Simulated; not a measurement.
# Sr2MnO4, PBE +U: a self-consistent calculation at fixed positions

Program: an electronic-structure code (development build), plane waves with its own PAW datasets. The cell is strained, with displaced atoms. It was generated, and needn't be a real material.

## Input

Lengths are in Å, energies in eV and positions fractional. Keys for the starting density, mixing and convergence are left out.

```yaml
crystal:
  lattice:
    - [-0.011565, 3.706404, 1.7e-05]
    - [3.714299, -0.011565, -0.033408]
    - [1.906486, 1.847391, -6.136136]
  atoms:
    - { symbol: Sr, position: [0.355978, 0.346267, 0.271623] }
    - { symbol: Sr, position: [0.638181, 0.67405, 0.692881] }
    - { symbol: Mn, position: [0.005126, 0.984613, 0.993772] }
    - { symbol: O, position: [0.462572, 0.994486, 0.014743] }
    - { symbol: O, position: [0.984609, 0.490143, 0.000754] }
    - { symbol: O, position: [0.151805, 0.150246, 0.679153] }
    - { symbol: O, position: [0.820817, 0.857514, 0.328693] }
kpoints:
  mp_grid: { grid: [5, 5, 3], shift: [0.5, 0.5, 0.0] }
magnetization:
  spin_polarized: true
scf:
  occupations: { method: fermi_dirac }
hamiltonian:
  pseudopotentials: { kind: paw }
  xc: pbe
  hubbard:
    projectors: all-electron-ortho-atomic
    sites: [{ species: Mn, l: d, u_eff: 3.7 }]
total_charge: 1
basis:
  ecutwfc: 420
```

## Result

- Free energy: -13271.0939 eV per cell, -1895.8706 eV per atom (its zero depends on the PAW datasets)
- Energy extrapolated to zero smearing: -13271.0251 eV per cell
- Valence electrons: 58
- k-points at the start of the run: 38
- Spin: collinear
- Total spin moment of the cell: about 2.0 μB

Electrons near each atom are the smooth valence density's integral over a sphere (radii in Å: Sr 1.40, Mn 1.40, O 0.95). The spheres may overlap, only waves up to 11 Å⁻¹ are summed, and the values aren't ionic charges. The spin moments are the program's own, from other spheres that don't overlap.

| Atom | Electrons | Spin moment, μB |
|---|---|---|
| Sr 1 | 8.20 | 0.00 |
| Sr 2 | 8.17 | -0.01 |
| Mn 3 | 15.94 | 2.44 |
| O 4 | 5.76 | -0.11 |
| O 5 | 5.73 | -0.14 |
| O 6 | 5.58 | -0.23 |
| O 7 | 5.57 | -0.35 |

Eigenvalues of the Hubbard occupation matrices (spin up; spin down):

- Mn 3 3d: 0.48 0.57 0.97 0.97 0.98; 0.14 0.14 0.16 0.30 0.31

Long-wave Fourier components of the smooth valence density, as its integral over the cell times exp(-iG·r), in electrons:

| h k l | d, Å | Re | Im |
|---|---|---|---|
| 0 0 1 | 6.119 | 15.6 | -0.35 |
| 0 1 1 | 3.572 | 7.32 | 0.36 |
| 1 0 1 | 3.547 | 9.75 | -0.71 |
| 1 0 0 | 3.547 | 9.04 | -0.76 |
| 0 1 0 | 3.536 | 11.2 | 1.16 |
| 0 0 2 | 3.059 | 5.53 | -1.66 |
| 0 1 2 | 2.771 | 8.15 | 2.62 |
| 1 0 2 | 2.743 | 8.65 | 2.13 |
| 1 0 -1 | 2.743 | 8.91 | -3.28 |
| 0 1 -1 | 2.722 | 9.02 | -0.58 |
| 1 -1 0 | 2.632 | 17.0 | -0.65 |
| 1 1 1 | 2.615 | 17.1 | 0.42 |
| 1 -1 -1 | 2.429 | -3.67 | -3.32 |
| 1 1 2 | 2.416 | -3.79 | 0.14 |

This state isn't known to be the ground state.
